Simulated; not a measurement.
# NC2H5O2, a composed functional: a self-consistent calculation at fixed positions

Program: an electronic-structure code (development build), plane waves with its own PAW datasets. The cell is a crystal's, with a point defect. It was generated, and needn't be a real material. It carries a charge of +1 e.

## Input

Lengths are in Å, energies in eV and positions fractional. Keys for the starting density, mixing and convergence are left out.

```yaml
crystal:
  lattice:
    - [0.558906, 2.879542, 2.417873]
    - [2.249146, -3.145766, 2.450842]
    - [2.782716, 2.998659, -2.46178]
  atoms:
    - { symbol: "N", position: [0.466257, 0.031419, 0.925308] }
    - { symbol: C, position: [0.883234, 0.764972, 0.429174] }
    - { symbol: H, position: [0.616269, 0.724466, 0.690854] }
    - { symbol: O, position: [0.932608, 0.551191, 0.15231] }
    - { symbol: O, position: [0.066028, 0.019873, 0.492159] }
    - { symbol: H, position: [0.413652, 0.553088, 0.600159] }
    - { symbol: H, position: [0.75316, 0.605567, 0.796347] }
    - { symbol: H, position: [0.327784, 0.994709, 0.123823] }
    - { symbol: H, position: [0.292809, 0.118832, 0.85665] }
    - { symbol: C, position: [0.669483, 0.196483, 0.984286] }
kpoints:
  mp_grid: { grid: [3, 3, 3], shift: [0, 0, 0] }
magnetization:
  spin_polarized: false
scf:
  occupations: { method: cold, width: 0.0156 }
hamiltonian:
  pseudopotentials: { kind: paw }
  xc: { preset: r2scan0, exx: 0.297 }
total_charge: 1
basis:
  ecutwfc: 500
```

## Result

The hybrid ran on the mesh above. Its free energy and density were then corrected to a 5×4×4 mesh, by adding the change that an r2SCAN run showed between the two meshes.

- Free energy: -2087.5275 eV per cell, -208.7528 eV per atom (its zero depends on the PAW datasets)
- Valence electrons: 29
- k-points at the start of the run: 14
- Spin: not polarised

Electrons near each atom are the smooth valence density's integral over a sphere (radii in Å: N 1.02, C 1.06, H 0.66, O 0.95). The spheres may overlap, only waves up to 11 Å⁻¹ are summed, and the values aren't ionic charges.

| Atom | Electrons |
|---|---|
| N 1 | 6.26 |
| C 2 | 5.29 |
| H 3 | 0.73 |
| O 4 | 5.89 |
| O 5 | 5.90 |
| H 6 | 0.53 |
| H 7 | 0.47 |
| H 8 | 0.82 |
| H 9 | 0.92 |
| C 10 | 5.01 |

Long-wave Fourier components of the smooth valence density, as the integral over the cell of the density times exp(-iG·r), in electrons:

| h k l | d, Å | Re | Im |
|---|---|---|---|
| 0 0 1 | 4.235 | 1.90 | -1.56 |
| 0 1 0 | 4.152 | 5.06 | 1.19 |
| 0 1 -1 | 3.859 | -4.49 | -8.77 |
| 1 0 0 | 3.696 | 4.41 | 2.79 |
| 1 0 1 | 3.127 | -5.48 | -4.04 |
| 1 -1 1 | 2.984 | -15.3 | -0.46 |
| 1 -1 0 | 2.776 | -1.47 | -7.29 |
| 1 1 0 | 2.746 | -4.20 | -1.13 |
| 1 0 -1 | 2.535 | -7.01 | 7.57 |
| 0 1 1 | 2.497 | -0.66 | 0.47 |
| 1 1 -1 | 2.437 | -7.30 | -0.28 |
| 0 1 -2 | 2.307 | 5.61 | -8.19 |
| 0 2 -1 | 2.267 | 0.76 | -1.35 |
| 1 -1 2 | 2.201 | 1.59 | -0.32 |

This state isn't known to be the ground state.
